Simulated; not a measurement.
# Se6CdRb2Na, BLYP: a self-consistent calculation at fixed positions

Program: an electronic-structure code (development build), plane waves with its own PAW datasets. The cell is a known structure type with other elements put in, then strained and with its atoms displaced. It was generated, and needn't be a real material.

## Input

Lengths are in Å, energies in eV and positions fractional. Keys for the starting density, mixing and convergence are left out.

```yaml
crystal:
  lattice:
    - [0.012357, 6.792253, 0.012445]
    - [6.769386, 0.012357, -0.000176]
    - [3.391, 3.393194, -4.958968]
  atoms:
    - { symbol: Se, position: [0.238888, 0.234249, 0.546819] }
    - { symbol: Se, position: [0.748736, 0.782231, 0.464077] }
    - { symbol: Cd, position: [0.018443, 0.000663, 0.973923] }
    - { symbol: Rb, position: [0.761167, 0.230943, 0.484211] }
    - { symbol: Rb, position: [0.205733, 0.760394, 0.511882] }
    - { symbol: Se, position: [0.235064, 0.236674, 0.98284] }
    - { symbol: Se, position: [0.254448, 0.765941, 0.032271] }
    - { symbol: Se, position: [0.756682, 0.771052, 0.002242] }
    - { symbol: Se, position: [0.808313, 0.216475, 0.975479] }
    - { symbol: Na, position: [0.523631, 0.521645, 0.986827] }
kpoints:
  mp_grid: { grid: [3, 3, 4], shift: [0.0, 0.5, 0.0] }
magnetization:
  spin_polarized: false
scf:
  occupations: { method: fermi_dirac }
  lower_state_search: "off"
hamiltonian:
  pseudopotentials: { kind: paw }
  xc: blyp
basis:
  ecutwfc: 420
```

## Result

- Free energy: -49191.7216 eV per cell, -4919.1722 eV per atom (its zero depends on the PAW datasets)
- Energy extrapolated to zero smearing: -49191.5856 eV per cell
- Valence electrons: 143
- k-points at the start of the run: 19
- Spin: not polarised

Electrons near each atom are the smooth valence density's integral over a sphere (radii in Å: Se 1.40, Cd 1.40, Rb 1.40, Na 1.40). The spheres may overlap, only waves up to 11 Å⁻¹ are summed, and the values aren't ionic charges.

| Atom | Electrons |
|---|---|
| Se 1 | 15.33 |
| Se 2 | 15.02 |
| Cd 3 | 20.46 |
| Rb 4 | 7.51 |
| Rb 5 | 7.52 |
| Se 6 | 15.17 |
| Se 7 | 15.15 |
| Se 8 | 15.23 |
| Se 9 | 15.50 |
| Na 10 | 8.67 |

Long-wave Fourier components of the smooth valence density, as its integral over the cell times exp(-iG·r), in electrons:

| h k l | d, Å | Re | Im |
|---|---|---|---|
| 1 0 0 | 5.616 | 19.3 | -1.44 |
| 1 0 1 | 5.597 | 18.0 | 1.53 |
| 0 1 1 | 5.593 | 23.8 | 3.31 |
| 0 1 0 | 5.593 | 22.4 | 1.11 |
| 0 0 1 | 4.965 | 39.1 | 4.77 |
| 1 1 1 | 4.803 | 38.6 | -9.63 |
| 1 -1 0 | 4.786 | 40.9 | 7.33 |
| 1 1 0 | 3.457 | 7.57 | -5.53 |
| 1 -1 -1 | 3.450 | 10.1 | -2.19 |
| 1 1 2 | 3.448 | 7.76 | -0.89 |
| 1 -1 1 | 3.441 | 10.0 | 9.57 |
| 2 0 1 | 3.396 | 9.03 | 7.75 |
| 0 2 1 | 3.385 | 10.1 | -3.44 |
| 1 0 -1 | 2.980 | 5.47 | -4.00 |

This state isn't known to be the ground state.
